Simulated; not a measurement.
# Mg3Sb2, r2SCAN: a self-consistent calculation at fixed positions

Program: an electronic-structure code (development build), plane waves with its own PAW datasets. The cell is strained, with displaced atoms. It was generated, and needn't be a real material.

## Input

Lengths are in Å, energies in eV and positions fractional. Keys for the starting density, mixing and convergence are left out.

```yaml
crystal:
  lattice:
    - [4.5126, -0.098668, -0.039072]
    - [-2.341749, 4.151, 0.029935]
    - [-0.061771, 0.018984, 7.276541]
  atoms:
    - { symbol: Mg, position: [0.199925, 0.635305, 0.626606] }
    - { symbol: Mg, position: [0.669962, 0.297236, 0.417112] }
    - { symbol: Sb, position: [0.319598, 0.632309, 0.185586] }
    - { symbol: Sb, position: [0.713742, 0.376653, 0.784803] }
    - { symbol: Mg, position: [0.958534, 0.976538, 0.00733] }
kpoints:
  mp_grid: { grid: [5, 5, 3], shift: [0.5, 0.0, 0.0] }
magnetization:
  spin_polarized: false
scf:
  occupations: { method: fermi_dirac }
  lower_state_search: "off"
hamiltonian:
  pseudopotentials: { kind: paw }
  xc: r2scan
basis:
  ecutwfc: 500
```

## Result

- Free energy: -18777.3253 eV per cell, -3755.4651 eV per atom (its zero depends on the PAW datasets)
- Energy extrapolated to zero smearing: -18777.3206 eV per cell
- Valence electrons: 60
- k-points at the start of the run: 38
- Spin: not polarised

Electrons near each atom are the smooth valence density's integral over a sphere (radii in Å: Mg 1.40, Sb 1.40). The spheres may overlap, only waves up to 11 Å⁻¹ are summed, and the values aren't ionic charges.

| Atom | Electrons |
|---|---|
| Mg 1 | 9.20 |
| Mg 2 | 8.86 |
| Sb 3 | 13.18 |
| Sb 4 | 13.40 |
| Mg 5 | 8.73 |

Long-wave Fourier components of the smooth valence density, as its integral over the cell times exp(-iG·r), in electrons:

| h k l | d, Å | Re | Im |
|---|---|---|---|
| 0 0 1 | 7.276 | 3.06 | 2.31 |
| 0 1 0 | 4.099 | -15.2 | -0.04 |
| 1 -1 0 | 4.024 | -14.9 | -0.92 |
| 1 0 0 | 3.882 | -0.72 | 2.26 |
| 0 0 2 | 3.638 | -5.32 | -4.93 |
| 0 1 1 | 3.578 | 15.0 | 1.17 |
| 0 1 -1 | 3.564 | 2.29 | 8.50 |
| 1 -1 -1 | 3.547 | 1.87 | 9.61 |
| 1 -1 1 | 3.496 | 26.4 | 0.96 |
| 1 0 -1 | 3.443 | 15.9 | -5.09 |
| 1 0 1 | 3.407 | -2.80 | 4.55 |
| 0 1 2 | 2.727 | 32.2 | 2.34 |
| 1 -1 -2 | 2.722 | -4.85 | -2.59 |
| 0 1 -2 | 2.715 | -2.63 | -4.99 |

This state isn't known to be the ground state.
